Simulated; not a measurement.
# Ca8Ga8Pt8, PBE: a self-consistent calculation at fixed positions

Program: an electronic-structure code (development build), plane waves with its own PAW datasets. The cell is a slab in vacuum. It was generated, and needn't be a real material.

## Input

Lengths are in Å, energies in eV and positions fractional. Keys for the starting density, mixing and convergence are left out.

```yaml
crystal:
  lattice:
    - [7.230101, 0.0, 0.0]
    - [-0.097908, -7.493167, 0.0]
    - [0.0, 0.0, 24.45520798]
  atoms:
    - { symbol: Ca, position: [0.047249, 0.690767, 0.45388502] }
    - { symbol: Ca, position: [0.036485, 0.645849, 0.6335839] }
    - { symbol: Ca, position: [0.497227, 0.17542, 0.36382983] }
    - { symbol: Ca, position: [0.519521, 0.197948, 0.53394151] }
    - { symbol: Ca, position: [0.524282, 0.850316, 0.44403477] }
    - { symbol: Ca, position: [0.515802, 0.767713, 0.63480802] }
    - { symbol: Ca, position: [0.958253, 0.298215, 0.36607578] }
    - { symbol: Ca, position: [0.008998, 0.320675, 0.55058084] }
    - { symbol: Ga, position: [0.190012, 0.074798, 0.44145371] }
    - { symbol: Ga, position: [0.238758, 0.087495, 0.63056701] }
    - { symbol: Ga, position: [0.328498, 0.57623, 0.34757423] }
    - { symbol: Ga, position: [0.324013, 0.574803, 0.54450279] }
    - { symbol: Ga, position: [0.710369, 0.428762, 0.45176235] }
    - { symbol: Ga, position: [0.707934, 0.420385, 0.62484838] }
    - { symbol: Ga, position: [0.838319, 0.930847, 0.36586048] }
    - { symbol: Ga, position: [0.856656, 0.902241, 0.54068632] }
    - { symbol: Pt, position: [0.295958, 0.403727, 0.45259579] }
    - { symbol: Pt, position: [0.363894, 0.411022, 0.65242577] }
    - { symbol: Pt, position: [0.231011, 0.922151, 0.35224064] }
    - { symbol: Pt, position: [0.199713, 0.900786, 0.54284111] }
    - { symbol: Pt, position: [0.824565, 0.078078, 0.45461862] }
    - { symbol: Pt, position: [0.788952, 0.111786, 0.63173991] }
    - { symbol: Pt, position: [0.722355, 0.606817, 0.35611094] }
    - { symbol: Pt, position: [0.714193, 0.613278, 0.53159745] }
kpoints:
  mp_grid: { grid: [3, 3, 1], shift: [0.5, 0.0, 0.0] }
magnetization:
  spin_polarized: false
scf:
  occupations: { method: fermi_dirac, width: 0.0418 }
  lower_state_search: "off"
hamiltonian:
  pseudopotentials: { kind: paw }
  xc: pbe
efield:
  axis: 3
  dipole_correction: true
basis:
  ecutwfc: 420
```

## Result

- Free energy: -144994.0675 eV per cell, -6041.4195 eV per atom (its zero depends on the PAW datasets)
- Energy extrapolated to zero smearing: -144994.0061 eV per cell
- Valence electrons: 328
- k-points at the start of the run: 5
- Spin: not polarised

Electrons near each atom are the smooth valence density's integral over a sphere (radii in Å: Ca 1.40, Ga 1.40, Pt 1.40). The spheres may overlap, only waves up to 11 Å⁻¹ are summed, and the values aren't ionic charges.

| Atom | Electrons |
|---|---|
| Ca 1 | 8.57 |
| Ca 2 | 8.44 |
| Ca 3 | 8.53 |
| Ca 4 | 8.50 |
| Ca 5 | 8.53 |
| Ca 6 | 8.46 |
| Ca 7 | 8.52 |
| Ca 8 | 8.50 |
| Ga 9 | 12.20 |
| Ga 10 | 11.86 |
| Ga 11 | 11.74 |
| Ga 12 | 12.07 |
| Ga 13 | 12.14 |
| Ga 14 | 12.21 |
| Ga 15 | 12.11 |
| Ga 16 | 12.34 |
| Pt 17 | 16.97 |
| Pt 18 | 16.87 |
| Pt 19 | 16.92 |
| Pt 20 | 17.04 |
| Pt 21 | 17.14 |
| Pt 22 | 16.86 |
| Pt 23 | 16.85 |
| Pt 24 | 17.09 |

Long-wave Fourier components of the smooth valence density, as the integral over the cell of the density times exp(-iG·r), in electrons:

| h k l | d, Å | Re | Im |
|---|---|---|---|
| 0 0 1 | 24.455 | -260 | -6.99 |
| 0 0 2 | 12.228 | 106 | 7.16 |
| 0 0 3 | 8.152 | 30.0 | -0.98 |
| 0 1 0 | 7.493 | -0.96 | 0.58 |
| 1 0 0 | 7.229 | -2.37 | 1.48 |
| 0 1 1 | 7.164 | 14.3 | -9.65 |
| 0 1 -1 | 7.164 | -16.7 | 8.12 |
| 1 0 1 | 6.933 | -1.86 | -9.51 |
| 1 0 -1 | 6.933 | -2.21 | 1.92 |
| 0 1 2 | 6.389 | -8.14 | 13.3 |
| 0 1 -2 | 6.389 | 17.3 | -9.25 |
| 1 0 2 | 6.223 | 10.4 | 13.5 |
| 1 0 -2 | 6.223 | 10.4 | 0.72 |
| 0 0 4 | 6.114 | -71.2 | -4.36 |

This state isn't known to be the ground state.
